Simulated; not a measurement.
# Co10Tb2, PBE: a self-consistent calculation at fixed positions

Program: an electronic-structure code (development build), plane waves with its own PAW datasets. The cell is a known structure type with other elements put in, at an estimated volume. It was generated, and needn't be a real material.

## Input

Lengths are in Å, energies in eV and positions fractional. Keys for the starting density, mixing and convergence are left out.

```yaml
crystal:
  lattice:
    - [2.49315471, 4.3182672, 0.0]
    - [-2.49315471, 4.3182672, 0.0]
    - [0.0, 0.0, 7.9247591]
  atoms:
    - { symbol: Co, position: [0.3333, 0.3334, 0.0] }
    - { symbol: Co, position: [0.3333, 0.3334, 0.5] }
    - { symbol: Co, position: [0.6666, 0.6667, 0.0] }
    - { symbol: Co, position: [0.6666, 0.6667, 0.5] }
    - { symbol: Co, position: [0.5, 0.5, 0.25] }
    - { symbol: Co, position: [0.5, 0.5, 0.75] }
    - { symbol: Co, position: [0.5, 0.0, 0.25] }
    - { symbol: Co, position: [0.5, 0.0, 0.75] }
    - { symbol: Co, position: [0.0, 0.5, 0.25] }
    - { symbol: Co, position: [0.0, 0.5, 0.75] }
    - { symbol: Tb, position: [0.0, 0.0, 0.0] }
    - { symbol: Tb, position: [0.0, 0.0, 0.5] }
kpoints:
  mp_grid: { grid: [4, 4, 3], shift: [0.0, 0.0, 0.0] }
magnetization:
  spin_polarized: true
scf:
  occupations: { method: gaussian, width: 0.0144 }
hamiltonian:
  pseudopotentials: { kind: paw }
  xc: pbe
basis:
  ecutwfc: 420
```

## Result

- Free energy: -71150.1164 eV per cell, -5929.1764 eV per atom (its zero depends on the PAW datasets)
- Energy extrapolated to zero smearing: -71150.1150 eV per cell
- Valence electrons: 208
- k-points at the start of the run: 26 (the crystal's symmetry wasn't imposed)
- Spin: collinear

Electrons near each atom are the smooth valence density's integral over a sphere (radii in Å: Co 1.39, Tb 1.40). The spheres may overlap, only waves up to 11 Å⁻¹ are summed, and the values aren't ionic charges. The spin moments are the program's own, from other spheres that don't overlap.

| Atom | Electrons | Spin moment, μB |
|---|---|---|
| Co 1 | 16.84 | 1.60 |
| Co 2 | 16.84 | 1.60 |
| Co 3 | 16.84 | 1.60 |
| Co 4 | 16.84 | 1.60 |
| Co 5 | 16.86 | 1.61 |
| Co 6 | 16.86 | 1.61 |
| Co 7 | 16.87 | 1.61 |
| Co 8 | 16.87 | 1.61 |
| Co 9 | 16.87 | 1.61 |
| Co 10 | 16.87 | 1.61 |
| Tb 11 | 16.83 | 5.77 |
| Tb 12 | 16.83 | 5.77 |

Long-wave Fourier components of the smooth valence density, as its integral over the cell times exp(-iG·r), in electrons:

| h k l | d, Å | Re | Im |
|---|---|---|---|
| 0 1 0 | 4.318 | -29.3 | 0.01 |
| 1 0 0 | 4.318 | -29.3 | -0.01 |
| 1 1 0 | 4.318 | -29.3 | 0.00 |
| 0 0 2 | 3.962 | -0.57 | 0.00 |
| 0 1 2 | 2.920 | 22.5 | 0.01 |
| 0 1 -2 | 2.920 | 22.5 | 0.01 |
| 1 0 2 | 2.920 | 22.5 | -0.01 |
| 1 0 -2 | 2.920 | 22.5 | -0.01 |
| 1 1 2 | 2.920 | 22.5 | 0.00 |
| 1 1 -2 | 2.920 | 22.5 | 0.00 |
| 1 -1 0 | 2.493 | 42.0 | 0.03 |
| 1 2 0 | 2.493 | 42.0 | -0.01 |
| 2 1 0 | 2.493 | 42.0 | 0.01 |
| 0 2 0 | 2.159 | 57.2 | 0.01 |

This state isn't known to be the ground state. An open f shell has many self-consistent states, and a run often ends in a higher one.
